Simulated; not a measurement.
# Pb4Se3, r2SCAN: a self-consistent calculation at fixed positions

Program: an electronic-structure code (development build), plane waves with its own PAW datasets. The cell is a crystal's, with a point defect. It was generated, and needn't be a real material.

## Input

Lengths are in Å, energies in eV and positions fractional. Keys for the starting density, mixing and convergence are left out.

```yaml
crystal:
  lattice:
    - [-3.063283, 6.151476, 3.139847]
    - [2.996523, -3.033359, 6.128174]
    - [3.115018, 3.111656, -0.020099]
  atoms:
    - { symbol: Pb, position: [0.014907, 0.00337, 0.013075] }
    - { symbol: Pb, position: [0.998205, 0.494657, 0.486991] }
    - { symbol: Pb, position: [0.491451, 0.748286, 0.765218] }
    - { symbol: Pb, position: [0.514303, 0.255501, 0.257419] }
    - { symbol: Se, position: [0.254356, 0.37471, 0.864343] }
    - { symbol: Se, position: [0.735184, 0.132029, 0.619273] }
    - { symbol: Se, position: [0.764552, 0.625701, 0.13263] }
kpoints:
  mp_grid: { grid: [3, 3, 4], shift: [0.0, 0.5, 0.0] }
magnetization:
  spin_polarized: false
scf:
  occupations: { method: fermi_dirac }
  lower_state_search: "off"
hamiltonian:
  pseudopotentials: { kind: paw }
  xc: r2scan
total_charge: -2
basis:
  ecutwfc: 500
```

## Result

- Free energy: -64103.8177 eV per cell, -9157.6882 eV per atom (its zero depends on the PAW datasets)
- Energy extrapolated to zero smearing: -64103.7523 eV per cell
- Valence electrons: 106
- k-points at the start of the run: 19
- Spin: not polarised

Electrons near each atom are the smooth valence density's integral over a sphere (radii in Å: Pb 1.40, Se 1.40). The spheres may overlap, only waves up to 11 Å⁻¹ are summed, and the values aren't ionic charges.

| Atom | Electrons |
|---|---|
| Pb 1 | 11.96 |
| Pb 2 | 11.98 |
| Pb 3 | 11.96 |
| Pb 4 | 11.99 |
| Se 5 | 15.07 |
| Se 6 | 15.06 |
| Se 7 | 15.05 |

Long-wave Fourier components of the smooth valence density, as its integral over the cell times exp(-iG·r), in electrons:

| h k l | d, Å | Re | Im |
|---|---|---|---|
| 0 1 0 | 7.373 | -11.4 | -11.6 |
| 1 0 0 | 7.149 | -0.41 | 14.1 |
| 1 -1 0 | 5.590 | 6.96 | 6.82 |
| 1 1 0 | 4.771 | -8.73 | 9.48 |
| 0 0 1 | 4.215 | 8.27 | 7.37 |
| 1 0 1 | 4.201 | 12.8 | -14.0 |
| 1 -1 1 | 3.737 | -0.08 | -11.5 |
| 0 1 1 | 3.722 | 1.56 | 13.9 |
| 0 2 0 | 3.686 | -1.24 | -11.5 |
| 0 1 -1 | 3.599 | -1.26 | 2.38 |
| 2 0 0 | 3.574 | -1.28 | -1.43 |
| 1 1 1 | 3.568 | -1.54 | -2.15 |
| 1 -2 0 | 3.509 | -1.34 | -1.62 |
| 2 -1 0 | 3.435 | 13.2 | -13.4 |

This state isn't known to be the ground state.
